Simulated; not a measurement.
# CeNdSe2, PBE with spin-orbit coupling: a self-consistent calculation at fixed positions

Program: an electronic-structure code (development build), plane waves with its own PAW datasets. The cell is a known structure type with other elements put in, then strained and with its atoms displaced. It was generated, and needn't be a real material.

## Input

Lengths are in Å, energies in eV and positions fractional. Keys for the starting density, mixing and convergence are left out.

```yaml
crystal:
  lattice:
    - [4.072891, -0.061376, 0.047611]
    - [-2.089599, 3.658408, -0.003434]
    - [-1.970668, 1.28118, 7.042315]
  atoms:
    - { symbol: Ce, position: [0.052515, 0.032735, 0.007213], spin: 1, spin_axis: [-0.26544, 0.17257, 0.94856] }
    - { symbol: Nd, position: [0.477446, 0.448631, 0.551512], spin: -3, spin_axis: [-0.26544, 0.17257, 0.94856] }
    - { symbol: Se, position: [0.205112, 0.689081, 0.727559] }
    - { symbol: Se, position: [0.695467, 0.181862, 0.335256] }
kpoints:
  mp_grid: { grid: [5, 5, 3], shift: [0.5, 0.0, 0.5] }
magnetization:
  noncollinear: true
  spin_orbit: true
scf:
  occupations: { method: fermi_dirac }
hamiltonian:
  pseudopotentials: { kind: paw_fr }
  xc: pbe
basis:
  ecutwfc: 420
```

## Result

- Free energy: -24864.0962 eV per cell, -6216.0240 eV per atom (its zero depends on the PAW datasets)
- Energy extrapolated to zero smearing: -24863.9291 eV per cell
- Valence electrons: 58
- k-points at the start of the run: 75
- Spin: spinor wavefunctions
- Total spin moment of the cell: about (-0.8, -4.1, 1.6) μB

Electrons near each atom are the smooth valence density's integral over a sphere (radii in Å: Ce 1.40, Nd 1.40, Se 1.40). The spheres may overlap, only waves up to 11 Å⁻¹ are summed, and the values aren't ionic charges. The spin moments are the program's own, under a smooth weight round each atom that overlaps its neighbours', so an atom can show some of a neighbour's spin and they needn't add up to the total.

| Atom | Electrons | Spin moment (x, y, z), μB |
|---|---|---|
| Ce 1 | 9.31 | -0.16, -0.74, 0.46 |
| Nd 2 | 11.82 | -0.51, -2.74, 0.90 |
| Se 3 | 15.37 | 0.00, -0.01, 0.00 |
| Se 4 | 15.17 | 0.00, 0.02, -0.01 |

Long-wave Fourier components of the smooth valence density, as its integral over the cell times exp(-iG·r), in electrons:

| h k l | d, Å | Re | Im |
|---|---|---|---|
| 0 0 1 | 7.058 | -11.1 | 5.29 |
| 0 1 0 | 3.567 | -1.34 | -3.60 |
| 1 -1 -1 | 3.536 | 6.08 | -0.79 |
| 0 0 2 | 3.529 | -5.18 | 1.97 |
| 1 0 0 | 3.473 | -3.06 | -3.16 |
| 0 1 1 | 3.443 | -8.86 | -6.13 |
| 1 -1 0 | 3.421 | -10.5 | 0.11 |
| 1 0 -1 | 3.302 | -7.17 | -8.75 |
| 0 1 -1 | 2.975 | 26.4 | 14.7 |
| 1 0 1 | 2.958 | 31.1 | -0.43 |
| 1 -1 -2 | 2.954 | 26.2 | 7.73 |
| 0 1 2 | 2.771 | 10.8 | 0.87 |
| 1 -1 1 | 2.762 | 5.13 | 0.29 |
| 1 0 -2 | 2.666 | 9.57 | 3.61 |

This state isn't known to be the ground state. An open f shell has many self-consistent states, and a run often ends in a higher one.
